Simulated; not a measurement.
# CoTa, PBEsol with spin-orbit coupling: a self-consistent calculation at fixed positions

Program: an electronic-structure code (development build), plane waves with its own PAW datasets. The cell is a known structure type with other elements put in, then strained and with its atoms displaced. It was generated, and needn't be a real material.

## Input

Lengths are in Å, energies in eV and positions fractional. Keys for the starting density, mixing and convergence are left out.

```yaml
crystal:
  lattice:
    - [3.004325, 0.001815, -0.004486]
    - [0.001815, 3.000608, -0.000559]
    - [-0.004486, -0.000559, 2.993909]
  atoms:
    - { symbol: Co, position: [0.077591, 0.023799, 0.992019], spin: 3, spin_axis: [-0.0015, -0.00019, 1.0] }
    - { symbol: Ta, position: [0.571396, 0.417002, 0.548692] }
kpoints:
  mp_grid: { grid: [6, 6, 6], shift: [0.5, 0.5, 0.0] }
magnetization:
  noncollinear: true
  spin_orbit: true
scf:
  occupations: { method: fermi_dirac }
hamiltonian:
  pseudopotentials: { kind: paw_fr }
  xc: pbesol
basis:
  ecutwfc: 420
```

## Result

- Free energy: -14921.7549 eV per cell, -7460.8775 eV per atom (its zero depends on the PAW datasets)
- Energy extrapolated to zero smearing: -14921.7084 eV per cell
- Valence electrons: 30
- k-points at the start of the run: 216
- Spin: spinor wavefunctions, with every site's spin moment under 0.01 μB

Electrons near each atom are the smooth valence density's integral over a sphere (radii in Å: Co 1.39, Ta 1.40). The spheres may overlap, only waves up to 11 Å⁻¹ are summed, and the values aren't ionic charges.

| Atom | Electrons |
|---|---|
| Co 1 | 17.43 |
| Ta 2 | 11.58 |

Long-wave Fourier components of the smooth valence density, as its integral over the cell times exp(-iG·r), in electrons:

| h k l | d, Å | Re | Im |
|---|---|---|---|
| 1 0 0 | 3.004 | 5.24 | -3.08 |
| 0 1 0 | 3.001 | 6.81 | -5.25 |
| 0 0 1 | 2.994 | 6.37 | 2.66 |
| 1 1 0 | 2.124 | 11.9 | -5.70 |
| 1 0 -1 | 2.124 | 12.4 | -5.70 |
| 1 -1 0 | 2.122 | 11.6 | -6.48 |
| 0 1 -1 | 2.120 | 12.4 | 0.80 |
| 0 1 1 | 2.119 | 13.7 | -0.18 |
| 1 0 1 | 2.118 | 11.9 | -6.86 |
| 1 1 -1 | 1.734 | 4.07 | -6.15 |
| 1 -1 -1 | 1.733 | 5.70 | -1.61 |
| 1 1 1 | 1.731 | 4.48 | -3.99 |
| 1 -1 1 | 1.730 | 7.17 | 0.02 |
| 2 0 0 | 1.502 | 4.93 | -7.06 |

This state isn't known to be the ground state.
